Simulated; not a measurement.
# As2Al2, r2SCAN: a self-consistent calculation at fixed positions

Program: an electronic-structure code (development build), plane waves with its own PAW datasets. The cell is a crystal's, with a point defect. It was generated, and needn't be a real material.

## Input

Lengths are in Å, energies in eV and positions fractional. Keys for the starting density, mixing and convergence are left out.

```yaml
crystal:
  lattice:
    - [-2.941157, -0.034581, 2.850043]
    - [2.780933, -0.053849, 2.68982]
    - [-0.019268, 5.794875, -0.088431]
  atoms:
    - { symbol: As, position: [0.005796, 0.01187, 0.034104] }
    - { symbol: Al, position: [0.557041, 0.522276, 0.517926] }
    - { symbol: As, position: [0.993804, 0.467884, 0.253542] }
    - { symbol: Al, position: [0.468361, 0.976168, 0.7588] }
kpoints:
  mp_grid: { grid: [5, 5, 3], shift: [0.0, 0.5, 0.5] }
magnetization:
  spin_polarized: false
scf:
  occupations: { method: fermi_dirac }
  lower_state_search: "off"
hamiltonian:
  pseudopotentials: { kind: paw }
  xc: r2scan
basis:
  ecutwfc: 500
```

## Result

- Free energy: -10808.5500 eV per cell, -2702.1375 eV per atom (its zero depends on the PAW datasets)
- Energy extrapolated to zero smearing: -10808.5272 eV per cell
- Valence electrons: 36
- k-points at the start of the run: 38
- Spin: not polarised

Electrons near each atom are the smooth valence density's integral over a sphere (radii in Å: As 1.40, Al 1.40). The spheres may overlap, only waves up to 11 Å⁻¹ are summed, and the values aren't ionic charges.

| Atom | Electrons |
|---|---|
| As 1 | 14.40 |
| Al 2 | 2.22 |
| As 3 | 14.44 |
| Al 4 | 2.16 |

Long-wave Fourier components of the smooth valence density, as its integral over the cell times exp(-iG·r), in electrons:

| h k l | d, Å | Re | Im |
|---|---|---|---|
| 0 0 1 | 5.793 | 10.8 | -13.9 |
| 1 0 0 | 4.093 | 21.3 | 0.23 |
| 0 1 0 | 3.866 | 0.19 | -2.87 |
| 1 0 -1 | 3.371 | 10.6 | 13.3 |
| 1 0 1 | 3.315 | 11.3 | -14.4 |
| 0 1 -1 | 3.257 | 13.7 | -9.55 |
| 0 1 1 | 3.175 | 8.70 | 7.78 |
| 0 0 2 | 2.896 | -0.89 | -3.75 |
| 1 -1 0 | 2.857 | 0.11 | 1.94 |
| 1 1 0 | 2.766 | 0.19 | -3.61 |
| 1 -1 1 | 2.571 | 10.3 | 7.16 |
| 1 -1 -1 | 2.554 | 7.43 | -6.62 |
| 1 1 -1 | 2.527 | 11.0 | -7.48 |
| 1 1 1 | 2.466 | 6.37 | 5.74 |

This state isn't known to be the ground state.
